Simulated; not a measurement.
# Ni2Sb2Ho2, PBE: a self-consistent calculation at fixed positions

Program: an electronic-structure code (development build), plane waves with its own PAW datasets. The cell matches entry 1537832 of the Crystallography Open Database, at 1.024 times its volume per atom.

## Input

Lengths are in Å, energies in eV and positions fractional. Keys for the starting density, mixing and convergence are left out.

```yaml
crystal:
  lattice:
    - [3.1697811, 3.1697811, 6.3395622]
    - [6.3395622, 3.1697811, 3.1697811]
    - [3.1697811, 6.3395622, 3.1697811]
  atoms:
    - { symbol: Ni, position: [0.125, 0.125, 0.125], spin: 2.0 }
    - { symbol: Ni, position: [0.625, 0.625, 0.625], spin: 2.0 }
    - { symbol: Sb, position: [0.0, 0.0, 0.0], spin: 0.0 }
    - { symbol: Sb, position: [0.5, 0.5, 0.5], spin: 0.0 }
    - { symbol: Ho, position: [0.25, 0.25, 0.25], spin: 4.0 }
    - { symbol: Ho, position: [0.75, 0.75, 0.75], spin: 4.0 }
kpoints:
  mp_grid: { grid: [5, 5, 5], shift: [0.5, 0.5, 0.5] }
magnetization:
  spin_polarized: true
scf:
  occupations: { method: fermi_dirac }
hamiltonian:
  pseudopotentials: { kind: paw }
  xc: pbe
basis:
  ecutwfc: 420
```

## Result

- Free energy: -47291.8733 eV per cell, -7881.9789 eV per atom (its zero depends on the PAW datasets)
- Energy extrapolated to zero smearing: -47291.7852 eV per cell
- Valence electrons: 108
- k-points at the start of the run: 63 (the crystal's symmetry wasn't imposed)
- Spin: collinear
- Total spin moment of the cell: about 7.7 μB

Electrons near each atom are the smooth valence density's integral over a sphere (radii in Å: Ni 1.38, Sb 1.40, Ho 1.40). The spheres may overlap, only waves up to 11 Å⁻¹ are summed, and the values aren't ionic charges. The spin moments are the program's own, from other spheres that don't overlap.

| Atom | Electrons | Spin moment, μB |
|---|---|---|
| Ni 1 | 17.79 | 0.07 |
| Ni 2 | 17.79 | 0.07 |
| Sb 3 | 13.27 | 0.00 |
| Sb 4 | 13.27 | 0.00 |
| Ho 5 | 18.99 | 3.72 |
| Ho 6 | 18.99 | 3.72 |

Long-wave Fourier components of the smooth valence density, as its integral over the cell times exp(-iG·r), in electrons:

| h k l | d, Å | Re | Im |
|---|---|---|---|
| 1 0 1 | 3.660 | -9.82 | -29.7 |
| 2 2 2 | 3.660 | -9.81 | 29.7 |
| 0 1 1 | 3.660 | -9.82 | -29.7 |
| 1 1 0 | 3.660 | -9.82 | -29.7 |
| 2 1 1 | 3.170 | 18.5 | 0.01 |
| 1 1 2 | 3.170 | 18.5 | 0.01 |
| 1 2 1 | 3.170 | 18.5 | 0.01 |
| 1 0 -1 | 2.241 | 57.3 | 0.00 |
| 1 -1 0 | 2.241 | 57.3 | 0.00 |
| 3 2 3 | 2.241 | 57.3 | 0.00 |
| 3 3 2 | 2.241 | 57.3 | 0.00 |
| 0 1 -1 | 2.241 | 57.3 | 0.00 |
| 2 3 3 | 2.241 | 57.3 | 0.00 |
| 3 1 2 | 1.911 | -6.62 | 20.0 |

This state isn't known to be the ground state. An open f shell has many self-consistent states, and a run often ends in a higher one.
